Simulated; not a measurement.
# V4O8Rb2, r2SCAN: a self-consistent calculation at fixed positions

Program: an electronic-structure code (development build), plane waves with its own PAW datasets. The cell is a known structure type with other elements put in, at an estimated volume. It was generated, and needn't be a real material.

## Input

Lengths are in Å, energies in eV and positions fractional. Keys for the starting density, mixing and convergence are left out.

```yaml
crystal:
  lattice:
    - [0.0, 4.73075918, 4.73075918]
    - [4.73075918, 0.0, 4.73075918]
    - [4.73075918, 4.73075918, 0.0]
  atoms:
    - { symbol: V, position: [0.5, 0.5, 0.5] }
    - { symbol: V, position: [0.0, 0.5, 0.5] }
    - { symbol: V, position: [0.5, 0.5, 0.0] }
    - { symbol: V, position: [0.5, 0.0, 0.5] }
    - { symbol: O, position: [0.26147, 0.26147, 0.26147] }
    - { symbol: O, position: [0.28441, 0.73853, 0.73853] }
    - { symbol: O, position: [0.26147, 0.26147, 0.71559] }
    - { symbol: O, position: [0.73853, 0.28441, 0.73853] }
    - { symbol: O, position: [0.71559, 0.26147, 0.26147] }
    - { symbol: O, position: [0.73853, 0.73853, 0.73853] }
    - { symbol: O, position: [0.26147, 0.71559, 0.26147] }
    - { symbol: O, position: [0.73853, 0.73853, 0.28441] }
    - { symbol: Rb, position: [0.125, 0.125, 0.125] }
    - { symbol: Rb, position: [0.875, 0.875, 0.875] }
kpoints:
  mp_grid: { grid: [4, 4, 4], shift: [0.0, 0.0, 0.0] }
magnetization:
  spin_polarized: false
scf:
  occupations: { method: fermi_dirac }
  lower_state_search: "off"
hamiltonian:
  pseudopotentials: { kind: paw }
  xc: r2scan
basis:
  ecutwfc: 500
```

## Result

- Free energy: -22769.3958 eV per cell, -1626.3854 eV per atom (its zero depends on the PAW datasets)
- Energy extrapolated to zero smearing: -22769.0275 eV per cell
- Valence electrons: 118
- k-points at the start of the run: 8
- Spin: not polarised

Electrons near each atom are the smooth valence density's integral over a sphere (radii in Å: V 1.40, O 0.95, Rb 1.40). The spheres may overlap, only waves up to 11 Å⁻¹ are summed, and the values aren't ionic charges.

| Atom | Electrons |
|---|---|
| V 1 | 11.62 |
| V 2 | 11.62 |
| V 3 | 11.62 |
| V 4 | 11.62 |
| O 5 | 5.57 |
| O 6 | 5.57 |
| O 7 | 5.57 |
| O 8 | 5.57 |
| O 9 | 5.57 |
| O 10 | 5.57 |
| O 11 | 5.57 |
| O 12 | 5.57 |
| Rb 13 | 7.85 |
| Rb 14 | 7.85 |

Long-wave Fourier components of the smooth valence density, as its integral over the cell times exp(-iG·r), in electrons:

| h k l | d, Å | Re | Im |
|---|---|---|---|
| 0 0 1 | 5.463 | -16.7 | 0.00 |
| 0 1 0 | 5.463 | -16.7 | 0.00 |
| 1 0 0 | 5.463 | -16.7 | 0.00 |
| 1 1 1 | 5.463 | 16.7 | 0.00 |
| 0 1 -1 | 3.345 | 10.5 | 0.00 |
| 1 0 -1 | 3.345 | 10.5 | 0.00 |
| 1 1 2 | 3.345 | -10.5 | 0.00 |
| 1 2 1 | 3.345 | -10.5 | 0.00 |
| 1 -1 0 | 3.345 | 10.5 | 0.00 |
| 2 1 1 | 3.345 | -10.5 | 0.00 |
| 0 1 2 | 2.853 | -20.0 | 0.00 |
| 0 2 1 | 2.853 | -20.0 | 0.00 |
| 1 0 2 | 2.853 | -20.0 | 0.00 |
| 1 1 -1 | 2.853 | 20.0 | 0.00 |

This state isn't known to be the ground state.
